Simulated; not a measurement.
# Nd2Pd2AlC, PBE +U: a self-consistent calculation at fixed positions

Program: an electronic-structure code (development build), plane waves with its own PAW datasets. The cell is a known structure type with other elements put in, at an estimated volume. It was generated, and needn't be a real material.

## Input

Lengths are in Å, energies in eV and positions fractional. Keys for the starting density, mixing and convergence are left out.

```yaml
crystal:
  lattice:
    - [-2.12616115, 3.15717045, 4.54071408]
    - [4.2523233, 0.0, 0.0]
    - [2.12616115, 3.15717045, -4.54071408]
  atoms:
    - { symbol: Nd, position: [0.19023, 0.69023, 0.80977], spin: 3.0 }
    - { symbol: Nd, position: [0.80977, 0.30977, 0.19023], spin: 3.0 }
    - { symbol: Pd, position: [0.292, 0.0, 0.292], spin: 1.0 }
    - { symbol: Pd, position: [0.708, 0.0, 0.708], spin: 1.0 }
    - { symbol: Al, position: [0.5, 0.5, 0.5] }
    - { symbol: C, position: [0.0, 0.0, 0.0] }
kpoints:
  mp_grid: { grid: [4, 5, 4], shift: [0.0, 0.0, 0.0] }
magnetization:
  spin_polarized: true
scf:
  occupations: { method: tetrahedron }
hamiltonian:
  pseudopotentials: { kind: paw }
  xc: pbe
  hubbard:
    projectors: all-electron-ortho-atomic
    sites: [{ species: Nd, l: f, u: 3.18, j: 0.95 }]
basis:
  ecutwfc: 420
```

## Result

- Free energy: -29399.7672 eV per cell, -4899.9612 eV per atom (its zero depends on the PAW datasets)
- Valence electrons: 71
- k-points at the start of the run: 42 (the crystal's symmetry wasn't imposed)
- Spin: collinear
- Total spin moment of the cell: about 7.0 μB

Electrons near each atom are the smooth valence density's integral over a sphere (radii in Å: Nd 1.40, Pd 1.40, Al 1.40, C 1.06). The spheres may overlap, only waves up to 11 Å⁻¹ are summed, and the values aren't ionic charges. The spin moments are the program's own, from other spheres that don't overlap.

| Atom | Electrons | Spin moment, μB |
|---|---|---|
| Nd 1 | 11.45 | 3.05 |
| Nd 2 | 11.45 | 3.05 |
| Pd 3 | 17.81 | 0.05 |
| Pd 4 | 17.81 | 0.05 |
| Al 5 | 2.31 | 0.01 |
| C 6 | 4.01 | 0.03 |

Long-wave Fourier components of the smooth valence density, as its integral over the cell times exp(-iG·r), in electrons:

| h k l | d, Å | Re | Im |
|---|---|---|---|
| 0 0 1 | 5.184 | 1.18 | 0.00 |
| 1 0 0 | 5.184 | 1.16 | 0.00 |
| 1 0 -1 | 4.541 | 20.2 | 0.00 |
| 0 1 0 | 3.851 | 23.0 | 0.00 |
| 1 -1 -1 | 3.851 | 23.0 | 0.00 |
| 1 -1 0 | 3.527 | -18.8 | 0.00 |
| 0 1 1 | 3.527 | -18.8 | 0.00 |
| 1 0 1 | 3.157 | -3.81 | 0.00 |
| 0 1 -1 | 2.785 | 5.40 | 0.00 |
| 1 1 0 | 2.785 | 5.41 | 0.00 |
| 1 -1 -2 | 2.785 | 5.39 | 0.00 |
| 2 -1 -1 | 2.785 | 5.40 | 0.00 |
| 1 0 -2 | 2.730 | -14.1 | 0.00 |
| 2 0 -1 | 2.730 | -14.1 | 0.00 |

This state isn't known to be the ground state. An open f shell has many self-consistent states, and a run often ends in a higher one.
